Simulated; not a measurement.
# O4Os2, r2SCAN: a self-consistent calculation at fixed positions

Program: an electronic-structure code (development build), plane waves with its own PAW datasets. The cell is strained, with displaced atoms. It was generated, and needn't be a real material.

## Input

Lengths are in Å, energies in eV and positions fractional. Keys for the starting density, mixing and convergence are left out.

```yaml
crystal:
  lattice:
    - [4.588715, -0.013611, 0.015852]
    - [-0.013611, 4.551172, 0.008757]
    - [0.011211, 0.006194, 3.266896]
  atoms:
    - { symbol: O, position: [0.302248, 0.312845, 0.008317] }
    - { symbol: O, position: [0.195699, 0.830059, 0.521828] }
    - { symbol: O, position: [0.642079, 0.682335, 0.005099] }
    - { symbol: O, position: [0.794323, 0.207273, 0.49835] }
    - { symbol: Os, position: [0.986878, 0.028272, 0.978239] }
    - { symbol: Os, position: [0.500782, 0.513781, 0.473756] }
kpoints:
  mp_grid: { grid: [4, 4, 6], shift: [0.5, 0.5, 0.5] }
magnetization:
  spin_polarized: false
scf:
  occupations: { method: cold, width: 0.1882 }
  lower_state_search: "off"
hamiltonian:
  pseudopotentials: { kind: paw }
  xc: r2scan
basis:
  ecutwfc: 500
```

## Result

- Free energy: -25064.1602 eV per cell, -4177.3600 eV per atom (its zero depends on the PAW datasets)
- Energy extrapolated to zero smearing: -25064.1589 eV per cell
- Valence electrons: 56
- k-points at the start of the run: 48
- Spin: not polarised

Electrons near each atom are the smooth valence density's integral over a sphere (radii in Å: O 0.95, Os 1.40). The spheres may overlap, only waves up to 11 Å⁻¹ are summed, and the values aren't ionic charges.

| Atom | Electrons |
|---|---|
| O 1 | 5.77 |
| O 2 | 5.72 |
| O 3 | 5.83 |
| O 4 | 5.78 |
| Os 5 | 15.04 |
| Os 6 | 15.48 |

Long-wave Fourier components of the smooth valence density, as the integral over the cell of the density times exp(-iG·r), in electrons:

| h k l | d, Å | Re | Im |
|---|---|---|---|
| 1 0 0 | 4.589 | -1.79 | 0.23 |
| 0 1 0 | 4.551 | -0.37 | -1.61 |
| 0 0 1 | 3.267 | 0.07 | -0.08 |
| 1 -1 0 | 3.241 | 20.8 | 3.63 |
| 1 1 0 | 3.222 | 22.5 | -3.64 |
| 1 0 1 | 2.670 | 9.68 | 2.51 |
| 0 1 1 | 2.659 | 8.87 | 1.01 |
| 1 0 -1 | 2.653 | 8.81 | -2.88 |
| 0 1 -1 | 2.649 | 9.41 | -4.44 |
| 1 -1 1 | 2.303 | 12.3 | 2.20 |
| 1 1 1 | 2.303 | -11.0 | 0.22 |
| 1 -1 -1 | 2.298 | 11.8 | 3.88 |
| 2 0 0 | 2.294 | 3.58 | -0.66 |
| 1 1 -1 | 2.285 | -11.2 | -0.77 |

This state isn't known to be the ground state.
